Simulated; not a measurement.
# Ta3Rh3As3, a composed functional: a self-consistent calculation at fixed positions

Program: an electronic-structure code (development build), plane waves with its own PAW datasets. The cell is a known structure type with other elements put in, then strained and with its atoms displaced. It was generated, and needn't be a real material.

## Input

Lengths are in Å, energies in eV and positions fractional. Keys for the starting density, mixing and convergence are left out.

```yaml
crystal:
  lattice:
    - [6.588717, 0.067067, 0.036333]
    - [-3.236277, 5.7684, -0.062989]
    - [0.020818, -0.029655, 3.998843]
  atoms:
    - { symbol: Ta, position: [0.561154, 0.983276, 0.521739] }
    - { symbol: Ta, position: [0.447829, 0.441221, 0.473806] }
    - { symbol: Ta, position: [0.00224, 0.541442, 0.49207] }
    - { symbol: Rh, position: [0.262934, 0.976761, 0.957082] }
    - { symbol: Rh, position: [0.740581, 0.760236, 0.046055] }
    - { symbol: Rh, position: [0.008316, 0.256674, 0.979091] }
    - { symbol: As, position: [0.016287, 0.983636, 0.504335] }
    - { symbol: As, position: [0.323605, 0.640666, 0.01175] }
    - { symbol: As, position: [0.67658, 0.35587, 0.045186] }
kpoints:
  mp_grid: { grid: [3, 3, 5], shift: [0.5, 0.5, 0.5] }
magnetization:
  spin_polarized: false
scf:
  occupations: { method: cold, width: 0.0655 }
  lower_state_search: "off"
hamiltonian:
  pseudopotentials: { kind: paw }
  xc: { exchange: b88, correlation: lyp }
basis:
  ecutwfc: 420
```

## Result

- Free energy: -63720.8488 eV per cell, -7080.0943 eV per atom (its zero depends on the PAW datasets)
- Energy extrapolated to zero smearing: -63720.8500 eV per cell
- Valence electrons: 135
- k-points at the start of the run: 23
- Spin: not polarised

Electrons near each atom are the smooth valence density's integral over a sphere (radii in Å: Ta 1.40, Rh 1.40, As 1.40). The spheres may overlap, only waves up to 11 Å⁻¹ are summed, and the values aren't ionic charges.

| Atom | Electrons |
|---|---|
| Ta 1 | 10.98 |
| Ta 2 | 11.14 |
| Ta 3 | 11.12 |
| Rh 4 | 16.45 |
| Rh 5 | 16.48 |
| Rh 6 | 16.44 |
| As 7 | 14.31 |
| As 8 | 14.69 |
| As 9 | 14.52 |

Long-wave Fourier components of the smooth valence density, as its integral over the cell times exp(-iG·r), in electrons:

| h k l | d, Å | Re | Im |
|---|---|---|---|
| 0 1 0 | 5.801 | 2.08 | 3.35 |
| 1 0 0 | 5.779 | 4.93 | -1.67 |
| 1 -1 0 | 5.679 | 4.45 | 1.60 |
| 0 0 1 | 3.998 | 23.5 | -3.08 |
| 1 1 0 | 3.365 | 11.2 | -14.5 |
| 0 1 -1 | 3.316 | -7.99 | -7.72 |
| 1 -2 0 | 3.306 | 10.9 | -15.9 |
| 1 -1 1 | 3.296 | -5.05 | -0.57 |
| 2 -1 0 | 3.294 | 9.64 | 13.8 |
| 1 0 1 | 3.291 | 3.86 | 3.12 |
| 1 0 -1 | 3.285 | -11.6 | -3.48 |
| 0 1 1 | 3.269 | -3.74 | 8.14 |
| 1 -1 -1 | 3.244 | -3.83 | 7.04 |
| 0 2 0 | 2.900 | 10.7 | 9.64 |

This state isn't known to be the ground state.
